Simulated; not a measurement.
# CuPt2, PBE: a self-consistent calculation at fixed positions

Program: an electronic-structure code (development build), plane waves with its own PAW datasets. The cell is a known structure type with other elements put in, then strained and with its atoms displaced. It was generated, and needn't be a real material.

## Input

Lengths are in Å, energies in eV and positions fractional. Keys for the starting density, mixing and convergence are left out.

```yaml
crystal:
  lattice:
    - [0.059226, 2.64631, 2.641182]
    - [2.690276, 0.021412, 2.678996]
    - [2.65418, 2.648028, 0.057508]
  atoms:
    - { symbol: Cu, position: [0.972468, 0.010411, 0.039123] }
    - { symbol: Pt, position: [0.214083, 0.257318, 0.259115] }
    - { symbol: Pt, position: [0.735802, 0.768467, 0.758622] }
kpoints:
  mp_grid: { grid: [6, 6, 6], shift: [0.5, 0.5, 0.5] }
magnetization:
  spin_polarized: false
scf:
  occupations: { method: fermi_dirac }
  lower_state_search: "off"
hamiltonian:
  pseudopotentials: { kind: paw }
  xc: pbe
basis:
  ecutwfc: 420
```

## Result

- Free energy: -31667.3726 eV per cell, -10555.7909 eV per atom (its zero depends on the PAW datasets)
- Energy extrapolated to zero smearing: -31667.3260 eV per cell
- Valence electrons: 55
- k-points at the start of the run: 108
- Spin: not polarised

Electrons near each atom are the smooth valence density's integral over a sphere (radii in Å: Cu 1.40, Pt 1.40). The spheres may overlap, only waves up to 11 Å⁻¹ are summed, and the values aren't ionic charges.

| Atom | Electrons |
|---|---|
| Cu 1 | 20.87 |
| Pt 2 | 17.68 |
| Pt 3 | 17.69 |

Long-wave Fourier components of the smooth valence density, as its integral over the cell times exp(-iG·r), in electrons:

| h k l | d, Å | Re | Im |
|---|---|---|---|
| 1 1 1 | 3.098 | 12.3 | -2.08 |
| 0 1 0 | 3.064 | 15.4 | -1.02 |
| 0 0 1 | 3.009 | 14.1 | -3.54 |
| 1 0 0 | 3.006 | 15.8 | 2.74 |
| 0 1 1 | 2.641 | -5.80 | -1.61 |
| 1 0 1 | 2.636 | -5.21 | -2.93 |
| 1 1 0 | 2.630 | -5.20 | 0.03 |
| 1 2 1 | 1.898 | 22.1 | -2.89 |
| 1 1 2 | 1.874 | 21.2 | -4.42 |
| 2 1 1 | 1.869 | 21.6 | 2.33 |
| 1 -1 0 | 1.858 | 21.1 | 5.14 |
| 0 1 -1 | 1.855 | 21.5 | 1.63 |
| 1 0 -1 | 1.831 | 20.1 | 6.56 |
| 1 2 2 | 1.613 | 9.40 | -4.16 |

This state isn't known to be the ground state.
